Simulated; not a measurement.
# Nd2Ag4In2, PBE: a self-consistent calculation at fixed positions

Program: an electronic-structure code (development build), plane waves with its own PAW datasets. The cell matches entry 1509647 of the Crystallography Open Database, at 1.028 times its volume per atom.

## Input

Lengths are in Å, energies in eV and positions fractional. Keys for the starting density, mixing and convergence are left out.

```yaml
crystal:
  lattice:
    - [0.0, 3.5549302, 3.5549302]
    - [3.5549302, 0.0, 3.5549302]
    - [7.1098604, 7.1098604, 0.0]
  atoms:
    - { symbol: Nd, position: [0.5, 0.5, 0.25], spin: 3.0 }
    - { symbol: Nd, position: [0.5, 0.5, 0.75], spin: -3.0 }
    - { symbol: Ag, position: [0.25, 0.25, 0.125] }
    - { symbol: Ag, position: [0.25, 0.25, 0.625] }
    - { symbol: Ag, position: [0.75, 0.75, 0.375] }
    - { symbol: Ag, position: [0.75, 0.75, 0.875] }
    - { symbol: In, position: [0.0, 0.0, 0.0] }
    - { symbol: In, position: [0.0, 0.0, 0.5] }
kpoints:
  mp_grid: { grid: [5, 5, 3], shift: [0.0, 0.0, 0.5] }
magnetization:
  spin_polarized: true
scf:
  occupations: { method: fermi_dirac }
hamiltonian:
  pseudopotentials: { kind: paw }
  xc: pbe
basis:
  ecutwfc: 420
```

## Result

- Free energy: -56222.5419 eV per cell, -7027.8177 eV per atom (its zero depends on the PAW datasets)
- Energy extrapolated to zero smearing: -56222.3793 eV per cell
- Valence electrons: 130
- k-points at the start of the run: 38 (the crystal's symmetry wasn't imposed)
- Spin: collinear
- Total spin moment of the cell: about 0.0 μB

Electrons near each atom are the smooth valence density's integral over a sphere (radii in Å: Nd 1.40, Ag 1.40, In 1.40). The spheres may overlap, only waves up to 11 Å⁻¹ are summed, and the values aren't ionic charges. The spin moments are the program's own, from other spheres that don't overlap.

| Atom | Electrons | Spin moment, μB |
|---|---|---|
| Nd 1 | 11.57 | 3.30 |
| Nd 2 | 11.57 | -3.30 |
| Ag 3 | 18.09 | 0.01 |
| Ag 4 | 18.09 | -0.01 |
| Ag 5 | 18.09 | 0.01 |
| Ag 6 | 18.09 | -0.01 |
| In 7 | 11.43 | 0.00 |
| In 8 | 11.43 | 0.00 |

Long-wave Fourier components of the smooth valence density, as its integral over the cell times exp(-iG·r), in electrons:

| h k l | d, Å | Re | Im |
|---|---|---|---|
| 0 0 2 | 4.105 | 1.00 | 0.00 |
| 0 1 0 | 4.105 | 1.00 | 0.00 |
| 1 0 0 | 4.105 | 1.00 | 0.00 |
| 1 1 2 | 4.105 | 1.00 | 0.00 |
| 0 1 2 | 3.555 | -23.2 | 0.00 |
| 1 0 2 | 3.555 | -23.2 | 0.00 |
| 1 1 0 | 3.555 | -23.2 | 0.00 |
| 1 2 2 | 2.514 | 66.2 | 0.00 |
| 2 1 2 | 2.514 | 66.2 | 0.00 |
| 0 1 -2 | 2.514 | 66.2 | 0.00 |
| 1 0 -2 | 2.514 | 66.2 | 0.00 |
| 1 1 4 | 2.514 | 66.3 | 0.00 |
| 1 -1 0 | 2.514 | 66.2 | 0.00 |
| 0 1 4 | 2.144 | 2.79 | 0.00 |

This state isn't known to be the ground state. An open f shell has many self-consistent states, and a run often ends in a higher one.
